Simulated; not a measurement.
# F11NaZr2Ag, r2SCAN: a self-consistent calculation at fixed positions

Program: an electronic-structure code (development build), plane waves with its own PAW datasets. The cell is disordered. It was generated, and needn't be a real material.

## Input

Lengths are in Å, energies in eV and positions fractional. Keys for the starting density, mixing and convergence are left out.

```yaml
crystal:
  lattice:
    - [6.862416, 1.519325, -0.252576]
    - [-1.171644, 6.795368, -0.470655]
    - [0.054071, -0.075109, 5.033626]
  atoms:
    - { symbol: F, position: [0.377599, 0.062556, 0.833112] }
    - { symbol: F, position: [0.554756, 0.579575, 0.598891] }
    - { symbol: F, position: [0.832074, 0.301415, 0.965415] }
    - { symbol: F, position: [0.303092, 0.593859, 0.404169] }
    - { symbol: Na, position: [0.208271, 0.061225, 0.3173] }
    - { symbol: F, position: [0.467997, 0.705432, 0.987269] }
    - { symbol: F, position: [0.928519, 0.34529, 0.393777] }
    - { symbol: F, position: [0.578838, 0.318827, 0.708491] }
    - { symbol: Zr, position: [0.194926, 0.42997, 0.862259] }
    - { symbol: Zr, position: [0.914231, 0.872431, 0.779409] }
    - { symbol: F, position: [0.874602, 0.611961, 0.332496] }
    - { symbol: F, position: [0.708966, 0.56688, 0.923018] }
    - { symbol: F, position: [0.506102, 0.446051, 0.21892] }
    - { symbol: F, position: [0.369869, 0.804018, 0.660591] }
    - { symbol: Ag, position: [0.672073, 0.099912, 0.292863] }
kpoints:
  mp_grid: { grid: [3, 3, 4], shift: [0.5, 0.5, 0.0] }
magnetization:
  spin_polarized: false
scf:
  occupations: { method: fermi_dirac }
  lower_state_search: "off"
hamiltonian:
  pseudopotentials: { kind: paw }
  xc: r2scan
basis:
  ecutwfc: 500
```

## Result

- Free energy: -26362.4047 eV per cell, -1757.4936 eV per atom (its zero depends on the PAW datasets)
- Energy extrapolated to zero smearing: -26362.1657 eV per cell
- Valence electrons: 129
- k-points at the start of the run: 19
- Spin: not polarised

Electrons near each atom are the smooth valence density's integral over a sphere (radii in Å: F 0.96, Na 1.40, Zr 1.40, Ag 1.40). The spheres may overlap, only waves up to 11 Å⁻¹ are summed, and the values aren't ionic charges.

| Atom | Electrons |
|---|---|
| F 1 | 6.58 |
| F 2 | 6.45 |
| F 3 | 6.56 |
| F 4 | 6.55 |
| Na 5 | 8.13 |
| F 6 | 6.53 |
| F 7 | 6.56 |
| F 8 | 6.54 |
| Zr 9 | 9.21 |
| Zr 10 | 9.41 |
| F 11 | 6.53 |
| F 12 | 6.47 |
| F 13 | 6.53 |
| F 14 | 6.52 |
| Ag 15 | 17.68 |

Long-wave Fourier components of the smooth valence density, as its integral over the cell times exp(-iG·r), in electrons:

| h k l | d, Å | Re | Im |
|---|---|---|---|
| 1 0 0 | 7.022 | -19.1 | 11.9 |
| 0 1 0 | 6.879 | -11.9 | -6.32 |
| 1 1 0 | 5.034 | 13.8 | -4.27 |
| 0 0 1 | 5.015 | -1.39 | -1.44 |
| 1 -1 0 | 4.802 | -7.22 | 1.38 |
| 0 1 -1 | 4.223 | 10.0 | 3.62 |
| 1 0 -1 | 4.129 | -10.6 | 6.24 |
| 1 0 1 | 4.035 | 9.34 | -0.20 |
| 0 1 1 | 3.901 | -15.6 | -6.47 |
| 1 1 -1 | 3.701 | -10.9 | -3.68 |
| 1 -1 1 | 3.542 | 9.65 | 10.7 |
| 2 0 0 | 3.511 | -6.03 | 8.13 |
| 0 2 0 | 3.440 | 11.6 | -13.4 |
| 1 1 1 | 3.421 | 1.11 | -5.18 |

This state isn't known to be the ground state.
